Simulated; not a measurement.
# Mn2As2O8, r2SCAN: a self-consistent calculation at fixed positions

Program: an electronic-structure code (development build), plane waves with its own PAW datasets. The cell is a known structure type with other elements put in, at an estimated volume. It was generated, and needn't be a real material.

## Input

Lengths are in Å, energies in eV and positions fractional. Keys for the starting density, mixing and convergence are left out.

```yaml
crystal:
  lattice:
    - [0.0, 4.73385001, 0.0]
    - [4.73385001, 0.0, 0.0]
    - [2.36692551, 2.36692551, -5.45138319]
  atoms:
    - { symbol: Mn, position: [0.5, 0.5, 0.0] }
    - { symbol: Mn, position: [0.25, 0.75, 0.5] }
    - { symbol: As, position: [0.0, 0.0, 0.0] }
    - { symbol: As, position: [0.75, 0.25, 0.5] }
    - { symbol: O, position: [0.229, 0.293, 0.84] }
    - { symbol: O, position: [0.043, 0.181, 0.34] }
    - { symbol: O, position: [0.931, 0.867, 0.84] }
    - { symbol: O, position: [0.617, 0.479, 0.34] }
    - { symbol: O, position: [0.521, 0.957, 0.66] }
    - { symbol: O, position: [0.707, 0.069, 0.16] }
    - { symbol: O, position: [0.819, 0.383, 0.66] }
    - { symbol: O, position: [0.133, 0.771, 0.16] }
kpoints:
  mp_grid: { grid: [4, 4, 4], shift: [0.0, 0.0, 0.5] }
magnetization:
  spin_polarized: false
scf:
  occupations: { method: fermi_dirac, width: 0.0884 }
  lower_state_search: "off"
hamiltonian:
  pseudopotentials: { kind: paw }
  xc: r2scan
basis:
  ecutwfc: 500
```

## Result

- Free energy: -22065.1711 eV per cell, -1838.7643 eV per atom (its zero depends on the PAW datasets)
- Energy extrapolated to zero smearing: -22065.1297 eV per cell
- Valence electrons: 108
- k-points at the start of the run: 12
- Spin: not polarised

Electrons near each atom are the smooth valence density's integral over a sphere (radii in Å: Mn 1.40, As 1.40, O 0.95). The spheres may overlap, only waves up to 11 Å⁻¹ are summed, and the values aren't ionic charges.

| Atom | Electrons |
|---|---|
| Mn 1 | 13.63 |
| Mn 2 | 13.63 |
| As 3 | 20.17 |
| As 4 | 20.17 |
| O 5 | 6.05 |
| O 6 | 6.05 |
| O 7 | 6.05 |
| O 8 | 6.05 |
| O 9 | 6.05 |
| O 10 | 6.05 |
| O 11 | 6.05 |
| O 12 | 6.05 |

Long-wave Fourier components of the smooth valence density, as its integral over the cell times exp(-iG·r), in electrons:

| h k l | d, Å | Re | Im |
|---|---|---|---|
| 0 1 0 | 4.342 | 5.51 | -5.51 |
| 0 1 1 | 4.342 | 5.51 | 5.51 |
| 1 0 0 | 4.342 | 5.51 | 5.51 |
| 1 0 1 | 4.342 | 5.51 | -5.51 |
| 0 1 -1 | 2.883 | 3.25 | 3.25 |
| 1 0 -1 | 2.883 | 3.25 | -3.25 |
| 0 1 2 | 2.883 | 3.25 | -3.25 |
| 1 0 2 | 2.883 | 3.25 | 3.25 |
| 1 1 0 | 2.853 | 41.2 | 0.00 |
| 1 -1 1 | 2.853 | 41.2 | 0.00 |
| 1 -1 -1 | 2.853 | 41.2 | 0.00 |
| 1 1 2 | 2.853 | 41.2 | 0.00 |
| 0 0 2 | 2.726 | 23.4 | 0.00 |
| 0 2 1 | 2.367 | 16.3 | 0.00 |

This state isn't known to be the ground state.
